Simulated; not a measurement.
# SO4Zn, HSE06: a self-consistent calculation at fixed positions

Program: an electronic-structure code (development build), plane waves with its own PAW datasets. The cell is strained, with displaced atoms. It was generated, and needn't be a real material.

## Input

Lengths are in Å, energies in eV and positions fractional. Keys for the starting density, mixing and convergence are left out.

```yaml
crystal:
  lattice:
    - [0.124108, 3.525591, 3.659966]
    - [3.697956, 0.047125, 3.736949]
    - [3.689753, 3.59437, 0.055329]
  atoms:
    - { symbol: S, position: [0.003117, 0.009854, 0.996985] }
    - { symbol: O, position: [0.889784, 0.854517, 0.890404] }
    - { symbol: O, position: [0.896138, 0.872378, 0.349853] }
    - { symbol: O, position: [0.349768, 0.894258, 0.879642] }
    - { symbol: O, position: [0.875819, 0.368887, 0.879336] }
    - { symbol: Zn, position: [0.747739, 0.751326, 0.764184] }
kpoints:
  mp_grid: { grid: [3, 3, 3], shift: [0, 0, 0] }
magnetization:
  spin_polarized: false
scf:
  occupations: { method: fermi_dirac }
hamiltonian:
  pseudopotentials: { kind: paw }
  xc: hse06
basis:
  ecutwfc: 420
```

## Result

The hybrid ran on the mesh above. Its free energy and density were then corrected to a 5×4×4 mesh, by adding the change that a PBE run showed between the two meshes.

- Free energy: -6484.3529 eV per cell, -1080.7255 eV per atom (its zero depends on the PAW datasets)
- Valence electrons: 42
- k-points at the start of the run: 14
- Spin: not polarised

Electrons near each atom are the smooth valence density's integral over a sphere (radii in Å: S 1.32, O 0.95, Zn 1.40). The spheres may overlap, only waves up to 11 Å⁻¹ are summed, and the values aren't ionic charges.

| Atom | Electrons |
|---|---|
| S 1 | 9.81 |
| O 2 | 6.04 |
| O 3 | 6.10 |
| O 4 | 6.27 |
| O 5 | 6.14 |
| Zn 6 | 15.20 |

Long-wave Fourier components of the smooth valence density, as its integral over the cell times exp(-iG·r), in electrons:

| h k l | d, Å | Re | Im |
|---|---|---|---|
| 1 1 1 | 4.256 | 10.5 | -16.8 |
| 0 1 0 | 4.181 | 10.9 | 16.8 |
| 0 0 1 | 4.174 | 12.8 | 15.9 |
| 1 0 0 | 4.067 | 12.0 | 15.4 |
| 1 1 0 | 3.669 | -5.48 | -0.28 |
| 0 1 1 | 3.629 | -4.67 | 0.81 |
| 1 0 1 | 3.535 | -4.34 | 0.61 |
| 1 2 1 | 2.628 | 9.33 | -1.65 |
| 1 1 2 | 2.574 | 9.30 | -1.76 |
| 0 1 -1 | 2.554 | 9.08 | 1.33 |
| 2 1 1 | 2.537 | 9.17 | -1.10 |
| 1 0 -1 | 2.534 | 9.28 | 1.24 |
| 1 -1 0 | 2.492 | 8.97 | -2.13 |
| 2 2 1 | 2.227 | -3.05 | 1.44 |

This state isn't known to be the ground state.
